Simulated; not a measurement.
# Ag2S4Al2, PBE: a self-consistent calculation at fixed positions

Program: an electronic-structure code (development build), plane waves with its own PAW datasets. The cell is a known structure type with other elements put in, at an estimated volume. It was generated, and needn't be a real material.

## Input

Lengths are in Å, energies in eV and positions fractional. Keys for the starting density, mixing and convergence are left out.

```yaml
crystal:
  lattice:
    - [0.0, 5.812259, 0.0]
    - [5.812259, 0.0, 0.0]
    - [2.906129, 2.906129, -5.24528]
  atoms:
    - { symbol: Ag, position: [0.0, 0.0, 0.0] }
    - { symbol: Ag, position: [0.75, 0.25, 0.5] }
    - { symbol: S, position: [0.375, 0.395, 0.75] }
    - { symbol: S, position: [0.605, 0.125, 0.25] }
    - { symbol: S, position: [0.875, 0.855, 0.75] }
    - { symbol: S, position: [0.145, 0.625, 0.25] }
    - { symbol: Al, position: [0.5, 0.5, 0.0] }
    - { symbol: Al, position: [0.25, 0.75, 0.5] }
kpoints:
  mp_grid: { grid: [4, 4, 4], shift: [0.0, 0.0, 0.5] }
magnetization:
  spin_polarized: false
scf:
  occupations: { method: cold, width: 0.2348 }
  lower_state_search: "off"
hamiltonian:
  pseudopotentials: { kind: paw }
  xc: pbe
basis:
  ecutwfc: 420
```

## Result

- Free energy: -19870.0977 eV per cell, -2483.7622 eV per atom (its zero depends on the PAW datasets)
- Energy extrapolated to zero smearing: -19870.0977 eV per cell
- Valence electrons: 68
- k-points at the start of the run: 11
- Spin: not polarised

Electrons near each atom are the smooth valence density's integral over a sphere (radii in Å: Ag 1.40, S 1.32, Al 1.40). The spheres may overlap, only waves up to 11 Å⁻¹ are summed, and the values aren't ionic charges.

| Atom | Electrons |
|---|---|
| Ag 1 | 18.11 |
| Ag 2 | 18.11 |
| S 3 | 5.42 |
| S 4 | 5.42 |
| S 5 | 5.42 |
| S 6 | 5.42 |
| Al 7 | 2.12 |
| Al 8 | 2.12 |

Long-wave Fourier components of the smooth valence density, as its integral over the cell times exp(-iG·r), in electrons:

| h k l | d, Å | Re | Im |
|---|---|---|---|
| 0 1 0 | 5.084 | 13.9 | -13.9 |
| 0 1 1 | 5.084 | 13.9 | 13.9 |
| 1 0 0 | 5.084 | 13.9 | 13.9 |
| 1 0 1 | 5.084 | 13.9 | -13.9 |
| 1 1 0 | 3.235 | 27.7 | 11.8 |
| 1 -1 1 | 3.235 | 27.7 | 11.8 |
| 1 -1 -1 | 3.235 | 27.7 | -11.8 |
| 1 1 2 | 3.235 | 27.7 | -11.8 |
| 0 1 2 | 2.996 | 12.7 | -12.7 |
| 0 1 -1 | 2.996 | 12.7 | 12.7 |
| 1 0 2 | 2.996 | 12.7 | 12.7 |
| 1 0 -1 | 2.996 | 12.7 | -12.7 |
| 0 2 1 | 2.906 | 15.7 | 0.00 |
| 2 0 1 | 2.906 | 15.7 | 0.00 |

This state isn't known to be the ground state.
